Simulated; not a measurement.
# As2Mn2, PBE: a self-consistent calculation at fixed positions

Program: an electronic-structure code (development build), plane waves with its own PAW datasets. The cell is a known structure type with other elements put in, at an estimated volume. It was generated, and needn't be a real material.

## Input

Lengths are in Å, energies in eV and positions fractional. Keys for the starting density, mixing and convergence are left out.

```yaml
crystal:
  lattice:
    - [1.961378, 3.397202, 0.0]
    - [-1.961378, 3.397202, 0.0]
    - [0.0, 0.0, 5.508955]
  atoms:
    - { symbol: As, position: [0.3333, 0.3334, 0.25] }
    - { symbol: As, position: [0.6666, 0.6667, 0.75] }
    - { symbol: Mn, position: [0.0, 0.0, 0.0] }
    - { symbol: Mn, position: [0.0, 0.0, 0.5] }
kpoints:
  mp_grid: { grid: [5, 5, 3], shift: [0.0, 0.0, 0.5] }
magnetization:
  spin_polarized: false
scf:
  occupations: { method: fermi_dirac }
  lower_state_search: "off"
hamiltonian:
  pseudopotentials: { kind: paw }
  xc: pbe
basis:
  ecutwfc: 420
```

## Result

- Free energy: -17508.7117 eV per cell, -4377.1779 eV per atom (its zero depends on the PAW datasets)
- Energy extrapolated to zero smearing: -17508.5518 eV per cell
- Valence electrons: 60
- k-points at the start of the run: 18
- Spin: not polarised

Electrons near each atom are the smooth valence density's integral over a sphere (radii in Å: As 1.40, Mn 1.40). The spheres may overlap, only waves up to 11 Å⁻¹ are summed, and the values aren't ionic charges.

| Atom | Electrons |
|---|---|
| As 1 | 13.99 |
| As 2 | 13.99 |
| Mn 3 | 14.34 |
| Mn 4 | 14.34 |

Long-wave Fourier components of the smooth valence density, as its integral over the cell times exp(-iG·r), in electrons:

| h k l | d, Å | Re | Im |
|---|---|---|---|
| 0 1 0 | 3.397 | 11.5 | 0.00 |
| 1 0 0 | 3.397 | 11.5 | 0.00 |
| 1 1 0 | 3.397 | 11.5 | 0.00 |
| 0 1 1 | 2.892 | -16.9 | 0.01 |
| 0 1 -1 | 2.892 | 16.9 | -0.01 |
| 1 0 1 | 2.892 | -16.9 | -0.01 |
| 1 0 -1 | 2.892 | 16.9 | 0.01 |
| 1 1 1 | 2.892 | 16.9 | 0.00 |
| 1 1 -1 | 2.892 | -16.9 | 0.00 |
| 0 0 2 | 2.755 | 0.70 | 0.00 |
| 0 1 2 | 2.140 | 23.6 | 0.00 |
| 0 1 -2 | 2.140 | 23.6 | 0.00 |
| 1 0 2 | 2.140 | 23.6 | 0.00 |
| 1 0 -2 | 2.140 | 23.6 | 0.00 |

This state isn't known to be the ground state.
